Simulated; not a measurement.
# Sb2Sc2, r2SCAN: a self-consistent calculation at fixed positions

Program: an electronic-structure code (development build), plane waves with its own PAW datasets. The cell is disordered. It was generated, and needn't be a real material.

## Input

Lengths are in Å, energies in eV and positions fractional. Keys for the starting density, mixing and convergence are left out.

```yaml
crystal:
  lattice:
    - [4.67484, 0.08173, 0.650087]
    - [-0.079594, 5.212274, 0.540015]
    - [0.354996, -0.144227, 4.756133]
  atoms:
    - { symbol: Sb, position: [0.144238, 0.530713, 0.153412] }
    - { symbol: Sb, position: [0.877233, 0.084593, 0.007089] }
    - { symbol: Sc, position: [0.724837, 0.607003, 0.726233] }
    - { symbol: Sc, position: [0.296636, 0.008303, 0.434269] }
kpoints:
  mp_grid: { grid: [4, 4, 4], shift: [0.5, 0.5, 0.5] }
magnetization:
  spin_polarized: false
scf:
  occupations: { method: gaussian, width: 0.1115 }
  lower_state_search: "off"
hamiltonian:
  pseudopotentials: { kind: paw }
  xc: r2scan
basis:
  ecutwfc: 500
```

## Result

- Free energy: -17280.6210 eV per cell, -4320.1552 eV per atom (its zero depends on the PAW datasets)
- Energy extrapolated to zero smearing: -17280.6048 eV per cell
- Valence electrons: 52
- k-points at the start of the run: 32
- Spin: not polarised

Electrons near each atom are the smooth valence density's integral over a sphere (radii in Å: Sb 1.40, Sc 1.40). The spheres may overlap, only waves up to 11 Å⁻¹ are summed, and the values aren't ionic charges.

| Atom | Electrons |
|---|---|
| Sb 1 | 13.19 |
| Sb 2 | 13.19 |
| Sc 3 | 9.35 |
| Sc 4 | 9.35 |

Long-wave Fourier components of the smooth valence density, as the integral over the cell of the density times exp(-iG·r), in electrons:

| h k l | d, Å | Re | Im |
|---|---|---|---|
| 0 1 0 | 5.227 | 0.44 | 1.16 |
| 0 0 1 | 4.653 | 9.69 | -5.35 |
| 1 0 0 | 4.615 | 12.0 | -0.81 |
| 1 0 1 | 3.686 | -3.35 | 2.15 |
| 0 1 1 | 3.603 | -5.89 | -5.01 |
| 1 1 0 | 3.462 | -0.64 | -1.40 |
| 1 -1 0 | 3.457 | -1.42 | 4.67 |
| 0 1 -1 | 3.361 | 0.52 | -3.66 |
| 1 1 1 | 3.096 | 18.8 | 13.9 |
| 1 0 -1 | 2.979 | 24.9 | 11.6 |
| 1 -1 1 | 2.936 | 5.95 | 28.0 |
| 1 -1 -1 | 2.638 | -6.75 | 6.57 |
| 0 2 0 | 2.614 | 17.9 | -15.8 |
| 1 1 -1 | 2.541 | -0.77 | 10.3 |

This state isn't known to be the ground state.
